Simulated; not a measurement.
# As2Ir2Ba, PBE: a self-consistent calculation at fixed positions

Program: an electronic-structure code (development build), plane waves with its own PAW datasets. The cell is a known structure type with other elements put in, at an estimated volume. It was generated, and needn't be a real material.

## Input

Lengths are in Å, energies in eV and positions fractional. Keys for the starting density, mixing and convergence are left out.

```yaml
crystal:
  lattice:
    - [0.0, 4.075834, 0.0]
    - [4.075834, 0.0, 0.0]
    - [2.037917, 2.037917, -6.492827]
  atoms:
    - { symbol: As, position: [0.3523, 0.3523, 0.2954] }
    - { symbol: As, position: [0.6477, 0.6477, 0.7046] }
    - { symbol: Ir, position: [0.75, 0.25, 0.5] }
    - { symbol: Ir, position: [0.25, 0.75, 0.5] }
    - { symbol: Ba, position: [0.0, 0.0, 0.0] }
kpoints:
  mp_grid: { grid: [5, 5, 3], shift: [0.5, 0.5, 0.5] }
magnetization:
  spin_polarized: false
scf:
  occupations: { method: methfessel_paxton, width: 0.0399 }
  lower_state_search: "off"
hamiltonian:
  pseudopotentials: { kind: paw }
  xc: pbe
basis:
  ecutwfc: 420
```

## Result

- Free energy: -39535.5225 eV per cell, -7907.1045 eV per atom (its zero depends on the PAW datasets)
- Energy extrapolated to zero smearing: -39535.5226 eV per cell
- Valence electrons: 74
- k-points at the start of the run: 24
- Spin: not polarised

Electrons near each atom are the smooth valence density's integral over a sphere (radii in Å: As 1.40, Ir 1.40, Ba 1.40). The spheres may overlap, only waves up to 11 Å⁻¹ are summed, and the values aren't ionic charges.

| Atom | Electrons |
|---|---|
| As 1 | 14.56 |
| As 2 | 14.56 |
| Ir 3 | 16.20 |
| Ir 4 | 16.20 |
| Ba 5 | 7.38 |

Long-wave Fourier components of the smooth valence density, as its integral over the cell times exp(-iG·r), in electrons:

| h k l | d, Å | Re | Im |
|---|---|---|---|
| 0 0 1 | 6.493 | -30.1 | 0.00 |
| 0 1 0 | 3.889 | -8.91 | 0.00 |
| 0 1 1 | 3.889 | -8.91 | 0.00 |
| 1 0 0 | 3.889 | -8.91 | 0.00 |
| 1 0 1 | 3.889 | -8.91 | 0.00 |
| 0 0 2 | 3.246 | 7.31 | 0.00 |
| 0 1 2 | 2.967 | 21.9 | 0.00 |
| 0 1 -1 | 2.967 | 21.9 | 0.00 |
| 1 0 2 | 2.967 | 21.9 | 0.00 |
| 1 0 -1 | 2.967 | 21.9 | 0.00 |
| 1 1 1 | 2.882 | 3.59 | 0.00 |
| 1 -1 0 | 2.882 | 3.56 | 0.00 |
| 1 1 0 | 2.634 | 14.8 | 0.00 |
| 1 1 2 | 2.634 | 14.8 | 0.00 |

This state isn't known to be the ground state.
